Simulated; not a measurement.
# Tm2Ru2Al, PBE: a self-consistent calculation at fixed positions

Program: an electronic-structure code (development build), plane waves with its own PAW datasets. The cell is a known structure type with other elements put in, then strained and with its atoms displaced. It was generated, and needn't be a real material.

## Input

Lengths are in Å, energies in eV and positions fractional. Keys for the starting density, mixing and convergence are left out.

```yaml
crystal:
  lattice:
    - [-0.00465, -0.006474, 3.95253]
    - [4.210728, -2.83321, 1.975993]
    - [4.217088, 2.835731, -1.98586]
  atoms:
    - { symbol: Tm, position: [0.52397, 0.708468, 0.738435] }
    - { symbol: Tm, position: [0.417062, 0.304111, 0.275323] }
    - { symbol: Ru, position: [0.805376, 0.706364, 0.311545] }
    - { symbol: Ru, position: [0.19855, 0.263729, 0.707735] }
    - { symbol: Al, position: [0.965539, 0.986215, 0.011009] }
kpoints:
  mp_grid: { grid: [6, 4, 4], shift: [0.0, 0.5, 0.0] }
magnetization:
  spin_polarized: false
scf:
  occupations: { method: fermi_dirac }
  lower_state_search: "off"
hamiltonian:
  pseudopotentials: { kind: paw }
  xc: pbe
basis:
  ecutwfc: 420
```

## Result

- Free energy: -38118.6621 eV per cell, -7623.7324 eV per atom (its zero depends on the PAW datasets)
- Energy extrapolated to zero smearing: -38118.2815 eV per cell
- Valence electrons: 81
- k-points at the start of the run: 48
- Spin: not polarised

Electrons near each atom are the smooth valence density's integral over a sphere (radii in Å: Tm 1.40, Ru 1.40, Al 1.40). The spheres may overlap, only waves up to 11 Å⁻¹ are summed, and the values aren't ionic charges.

| Atom | Electrons |
|---|---|
| Tm 1 | 21.05 |
| Tm 2 | 21.05 |
| Ru 3 | 15.39 |
| Ru 4 | 15.38 |
| Al 5 | 2.41 |

Long-wave Fourier components of the smooth valence density, as its integral over the cell times exp(-iG·r), in electrons:

| h k l | d, Å | Re | Im |
|---|---|---|---|
| 0 0 1 | 4.701 | -11.1 | 0.58 |
| 0 1 0 | 4.699 | -14.4 | 0.15 |
| 0 1 1 | 4.214 | -8.01 | 3.67 |
| 1 0 -1 | 3.582 | -6.70 | 2.68 |
| 1 1 0 | 3.575 | -22.3 | -1.65 |
| 1 1 -1 | 3.246 | -27.9 | -5.36 |
| 1 0 0 | 3.236 | -23.1 | -5.65 |
| 0 1 -1 | 2.831 | 14.4 | -2.32 |
| 1 0 -2 | 2.574 | 28.5 | 7.08 |
| 1 2 0 | 2.569 | 28.0 | 3.09 |
| 1 -1 -1 | 2.568 | 23.4 | 5.41 |
| 1 1 1 | 2.565 | 36.0 | 3.12 |
| 0 1 2 | 2.517 | 7.13 | -1.61 |
| 0 2 1 | 2.516 | 17.9 | -2.29 |

This state isn't known to be the ground state.
